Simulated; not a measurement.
# TmF2, PBE +U with spin-orbit coupling: a self-consistent calculation at fixed positions

Program: an electronic-structure code (development build), plane waves with its own PAW datasets. The cell is a known structure type with other elements put in, at an estimated volume, with no exact symmetry. It was generated, and needn't be a real material.

## Input

Lengths are in Å, energies in eV and positions fractional. Keys for the starting density, mixing and convergence are left out.

```yaml
crystal:
  lattice:
    - [0.0, 2.80280906, 2.80280906]
    - [2.80280906, 0.0, 2.80280906]
    - [2.80280906, 2.80280906, 0.0]
  atoms:
    - { symbol: Tm, position: [0.981474755, 0.012651521, 0.99378198] }
    - { symbol: F, position: [0.251722716, 0.241863666, 0.280515659] }
    - { symbol: F, position: [0.745842277, 0.745269663, 0.755553851] }
kpoints:
  mp_grid: { grid: [6, 6, 6], shift: [0.0, 0.0, 0.0] }
magnetization:
  noncollinear: true
  spin_orbit: true
scf:
  occupations: { method: fermi_dirac }
hamiltonian:
  pseudopotentials: { kind: paw_fr }
  xc: pbe
  hubbard:
    projectors: all-electron-ortho-atomic
    sites: [{ species: Tm, l: f, u_eff: 5.46 }]
basis:
  ecutwfc: 420
```

## Result

- Free energy: -14547.2107 eV per cell, -4849.0702 eV per atom (its zero depends on the PAW datasets)
- Energy extrapolated to zero smearing: -14547.1406 eV per cell
- Valence electrons: 37
- k-points at the start of the run: 112
- Spin: spinor wavefunctions, with every site's spin moment under 0.01 μB

Electrons near each atom are the smooth valence density's integral over a sphere (radii in Å: Tm 1.40, F 0.96). The spheres may overlap, only waves up to 11 Å⁻¹ are summed, and the values aren't ionic charges.

| Atom | Electrons |
|---|---|
| Tm 1 | 20.87 |
| F 2 | 6.73 |
| F 3 | 6.73 |

Eigenvalues of the Hubbard occupation matrices (spin and orbital together):

- Tm 1 4f: 0.43 0.43 1.00 1.00 1.00 1.00 1.00 1.00 1.00 1.00 1.00 1.00 1.00 1.00

Long-wave Fourier components of the smooth valence density, as its integral over the cell times exp(-iG·r), in electrons:

| h k l | d, Å | Re | Im |
|---|---|---|---|
| 0 0 1 | 3.236 | 15.7 | 0.74 |
| 0 1 0 | 3.236 | 16.7 | -1.31 |
| 1 0 0 | 3.236 | 16.3 | 1.92 |
| 1 1 1 | 3.236 | 17.5 | 1.19 |
| 0 1 1 | 2.803 | 4.71 | 0.15 |
| 1 0 1 | 2.803 | 4.60 | 3.49 |
| 1 1 0 | 2.803 | 4.68 | 0.05 |
| 0 1 -1 | 1.982 | 19.4 | -0.17 |
| 1 0 -1 | 1.982 | 19.5 | 1.86 |
| 1 1 2 | 1.982 | 19.3 | -0.05 |
| 1 2 1 | 1.982 | 19.6 | -0.24 |
| 1 -1 0 | 1.982 | 19.4 | 2.01 |
| 2 1 1 | 1.982 | 19.3 | 1.78 |
| 1 1 -1 | 1.690 | 10.2 | 0.06 |

A later search on this cell and these settings reached a state 488 meV per atom lower, so the state above isn't the ground state. An open f shell has many self-consistent states, and a run often ends in a higher one.
